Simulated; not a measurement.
# Cs4S4Au4, r2SCAN: a self-consistent calculation at fixed positions

Program: an electronic-structure code (development build), plane waves with its own PAW datasets. The cell is a known structure type with other elements put in, at an estimated volume. It was generated, and needn't be a real material.

## Input

Lengths are in Å, energies in eV and positions fractional. Keys for the starting density, mixing and convergence are left out.

```yaml
crystal:
  lattice:
    - [0.0, 0.0, 6.554459]
    - [5.39654, -5.39654, 3.277229]
    - [5.39654, 5.39654, -3.277229]
  atoms:
    - { symbol: Cs, position: [0.75, 0.184, 0.184] }
    - { symbol: Cs, position: [0.066, 0.184, 0.816] }
    - { symbol: Cs, position: [0.75, 0.816, 0.816] }
    - { symbol: Cs, position: [0.434, 0.816, 0.184] }
    - { symbol: S, position: [0.25, 0.186, 0.186] }
    - { symbol: S, position: [0.564, 0.186, 0.814] }
    - { symbol: S, position: [0.25, 0.814, 0.814] }
    - { symbol: S, position: [0.936, 0.814, 0.186] }
    - { symbol: Au, position: [0.397, 0.206, 0.5] }
    - { symbol: Au, position: [0.397, 0.5, 0.794] }
    - { symbol: Au, position: [0.103, 0.794, 0.5] }
    - { symbol: Au, position: [0.103, 0.5, 0.206] }
kpoints:
  mp_grid: { grid: [3, 3, 3], shift: [0.0, 0.5, 0.5] }
magnetization:
  spin_polarized: false
scf:
  occupations: { method: fermi_dirac }
  lower_state_search: "off"
hamiltonian:
  pseudopotentials: { kind: paw }
  xc: r2scan
basis:
  ecutwfc: 500
```

## Result

- Free energy: -79027.1699 eV per cell, -6585.5975 eV per atom (its zero depends on the PAW datasets)
- Energy extrapolated to zero smearing: -79027.1699 eV per cell
- Valence electrons: 136
- k-points at the start of the run: 6
- Spin: not polarised

Electrons near each atom are the smooth valence density's integral over a sphere (radii in Å: Cs 1.40, S 1.32, Au 1.40). The spheres may overlap, only waves up to 11 Å⁻¹ are summed, and the values aren't ionic charges.

| Atom | Electrons |
|---|---|
| Cs 1 | 6.78 |
| Cs 2 | 6.78 |
| Cs 3 | 6.78 |
| Cs 4 | 6.78 |
| S 5 | 5.51 |
| S 6 | 5.51 |
| S 7 | 5.51 |
| S 8 | 5.51 |
| Au 9 | 17.86 |
| Au 10 | 17.86 |
| Au 11 | 17.86 |
| Au 12 | 17.86 |

Long-wave Fourier components of the smooth valence density, as the integral over the cell of the density times exp(-iG·r), in electrons:

| h k l | d, Å | Re | Im |
|---|---|---|---|
| 0 0 1 | 7.632 | -5.10 | 0.00 |
| 0 1 0 | 7.632 | -5.10 | 0.00 |
| 1 0 0 | 5.602 | 0.00 | -38.0 |
| 1 0 -1 | 5.602 | 0.00 | 38.0 |
| 1 1 0 | 5.602 | 0.00 | 38.0 |
| 1 1 -1 | 5.602 | 0.00 | -38.0 |
| 0 1 1 | 5.396 | -10.9 | 0.00 |
| 0 1 -1 | 5.396 | -10.9 | 0.00 |
| 1 0 1 | 3.887 | 0.00 | -7.58 |
| 1 0 -2 | 3.887 | 0.00 | 7.58 |
| 1 1 1 | 3.887 | 0.00 | 7.58 |
| 1 2 0 | 3.887 | 0.00 | 7.58 |
| 1 -1 0 | 3.887 | 0.00 | -7.58 |
| 1 -1 -1 | 3.887 | 0.00 | 7.58 |

This state isn't known to be the ground state.
